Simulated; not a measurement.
# K2O6H4, r2SCAN: a self-consistent calculation at fixed positions

Program: an electronic-structure code (development build), plane waves with its own PAW datasets. The cell is a crystal's, with a point defect. It was generated, and needn't be a real material.

## Input

Lengths are in Å, energies in eV and positions fractional. Keys for the starting density, mixing and convergence are left out.

```yaml
crystal:
  lattice:
    - [0.057487, 5.63321, 0.072256]
    - [5.504903, 0.057487, -0.006238]
    - [2.786454, 2.784439, -4.693238]
  atoms:
    - { symbol: K, position: [0.244279, 0.766494, 0.49606] }
    - { symbol: K, position: [0.751885, 0.240487, 0.499681] }
    - { symbol: O, position: [0.312247, 0.315447, 0.365748] }
    - { symbol: O, position: [0.67956, 0.678854, 0.642206] }
    - { symbol: O, position: [0.756713, 0.748564, 0.99455] }
    - { symbol: O, position: [0.754202, 0.244721, 0.995269] }
    - { symbol: O, position: [0.260598, 0.244089, 0.999116] }
    - { symbol: O, position: [0.237811, 0.746197, 0.0016] }
    - { symbol: H, position: [0.875298, 0.869392, 0.007673] }
    - { symbol: H, position: [0.861149, 0.131551, 0.005013] }
    - { symbol: H, position: [0.121318, 0.113246, 0.008252] }
    - { symbol: H, position: [0.134904, 0.869967, 0.989909] }
kpoints:
  mp_grid: { grid: [4, 4, 4], shift: [0.5, 0.5, 0.5] }
magnetization:
  spin_polarized: false
scf:
  occupations: { method: fermi_dirac }
  lower_state_search: "off"
hamiltonian:
  pseudopotentials: { kind: paw }
  xc: r2scan
basis:
  ecutwfc: 500
```

## Result

- Free energy: -6542.3937 eV per cell, -545.1995 eV per atom (its zero depends on the PAW datasets)
- Energy extrapolated to zero smearing: -6542.1412 eV per cell
- Valence electrons: 58
- k-points at the start of the run: 32
- Spin: not polarised

Electrons near each atom are the smooth valence density's integral over a sphere (radii in Å: K 1.40, O 0.95, H 0.66). The spheres may overlap, only waves up to 11 Å⁻¹ are summed, and the values aren't ionic charges.

| Atom | Electrons |
|---|---|
| K 1 | 7.83 |
| K 2 | 7.83 |
| O 3 | 5.18 |
| O 4 | 5.18 |
| O 5 | 5.53 |
| O 6 | 5.70 |
| O 7 | 5.50 |
| O 8 | 5.67 |
| H 9 | 1.01 |
| H 10 | 1.43 |
| H 11 | 0.93 |
| H 12 | 1.35 |

Long-wave Fourier components of the smooth valence density, as its integral over the cell times exp(-iG·r), in electrons:

| h k l | d, Å | Re | Im |
|---|---|---|---|
| 1 0 0 | 4.893 | -1.68 | -0.06 |
| 1 0 1 | 4.783 | -3.16 | 0.02 |
| 0 1 1 | 4.762 | -3.35 | 0.08 |
| 0 1 0 | 4.751 | -1.19 | -0.05 |
| 0 0 1 | 4.725 | 3.97 | 0.26 |
| 1 1 1 | 3.977 | -1.12 | 0.94 |
| 1 -1 0 | 3.896 | -1.34 | -1.14 |
| 1 1 0 | 3.068 | 5.58 | 0.41 |
| 1 -1 -1 | 3.035 | 5.19 | -0.72 |
| 1 1 2 | 3.019 | 5.74 | 0.81 |
| 1 -1 1 | 2.977 | 5.25 | -0.09 |
| 2 0 1 | 2.816 | 0.78 | 0.81 |
| 1 0 -1 | 2.780 | 9.64 | 0.45 |
| 0 2 1 | 2.752 | 0.56 | -1.30 |

This state isn't known to be the ground state.
